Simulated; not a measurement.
# Cs2Cu4ClBr5, a composed functional: a self-consistent calculation at fixed positions

Program: an electronic-structure code (development build), plane waves with its own PAW datasets. The cell is a crystal's, with a point defect. It was generated, and needn't be a real material.

## Input

Lengths are in Å, energies in eV and positions fractional. Keys for the starting density, mixing and convergence are left out.

```yaml
crystal:
  lattice:
    - [4.950149, 6.204979, 0.006086]
    - [4.934496, -6.192465, 0.029304]
    - [-0.020841, 0.010931, -5.858781]
  atoms:
    - { symbol: Cs, position: [0.679436, 0.320775, 0.766738] }
    - { symbol: Cs, position: [0.311327, 0.679905, 0.261254] }
    - { symbol: Cu, position: [0.837563, 0.842053, 0.999491] }
    - { symbol: Cu, position: [0.162213, 0.161108, 0.499343] }
    - { symbol: Cu, position: [0.163316, 0.146684, 0.000484] }
    - { symbol: Cu, position: [0.843795, 0.84021, 0.502872] }
    - { symbol: Cl, position: [0.105061, 0.885096, 0.755658] }
    - { symbol: Br, position: [0.88826, 0.104586, 0.247363] }
    - { symbol: Br, position: [0.595085, 0.82811, 0.754824] }
    - { symbol: Br, position: [0.406724, 0.16478, 0.255366] }
    - { symbol: Br, position: [0.840109, 0.589602, 0.24013] }
    - { symbol: Br, position: [0.160612, 0.407476, 0.741322] }
kpoints:
  mp_grid: { grid: [3, 3, 3], shift: [0.0, 0.5, 0.5] }
magnetization:
  spin_polarized: false
scf:
  occupations: { method: methfessel_paxton, width: 0.0769 }
  lower_state_search: "off"
hamiltonian:
  pseudopotentials: { kind: paw }
  xc: { exchange: { rpw86: 0.32, rpbe: 0.68 }, correlation: lyp }
total_charge: 2
basis:
  ecutwfc: 420
```

## Result

- Free energy: -53033.5586 eV per cell, -4419.4632 eV per atom (its zero depends on the PAW datasets)
- Energy extrapolated to zero smearing: -53033.5580 eV per cell
- Valence electrons: 134
- k-points at the start of the run: 14
- Spin: not polarised

Electrons near each atom are the smooth valence density's integral over a sphere (radii in Å: Cs 1.40, Cu 1.40, Cl 1.28, Br 1.40). The spheres may overlap, only waves up to 11 Å⁻¹ are summed, and the values aren't ionic charges.

| Atom | Electrons |
|---|---|
| Cs 1 | 6.64 |
| Cs 2 | 6.66 |
| Cu 3 | 18.34 |
| Cu 4 | 18.29 |
| Cu 5 | 18.24 |
| Cu 6 | 18.25 |
| Cl 7 | 6.16 |
| Br 8 | 6.10 |
| Br 9 | 6.07 |
| Br 10 | 6.07 |
| Br 11 | 6.06 |
| Br 12 | 6.05 |

Long-wave Fourier components of the smooth valence density, as its integral over the cell times exp(-iG·r), in electrons:

| h k l | d, Å | Re | Im |
|---|---|---|---|
| 1 0 0 | 7.738 | 38.3 | -0.50 |
| 0 1 0 | 7.719 | 38.9 | 1.17 |
| 1 -1 0 | 6.199 | 64.8 | -2.48 |
| 0 0 1 | 5.859 | 0.54 | 0.55 |
| 1 1 0 | 4.942 | -24.3 | 0.54 |
| 0 1 -1 | 4.685 | 1.61 | 0.44 |
| 1 0 -1 | 4.678 | 0.77 | 1.42 |
| 1 0 1 | 4.664 | -1.77 | 2.11 |
| 0 1 1 | 4.649 | 1.35 | 0.66 |
| 1 -1 1 | 4.266 | -1.46 | -0.98 |
| 1 -1 -1 | 4.250 | 1.20 | -2.57 |
| 2 0 0 | 3.869 | -32.5 | -0.27 |
| 0 2 0 | 3.860 | -29.2 | -0.08 |
| 2 -1 0 | 3.816 | 38.2 | -1.10 |

This state isn't known to be the ground state.
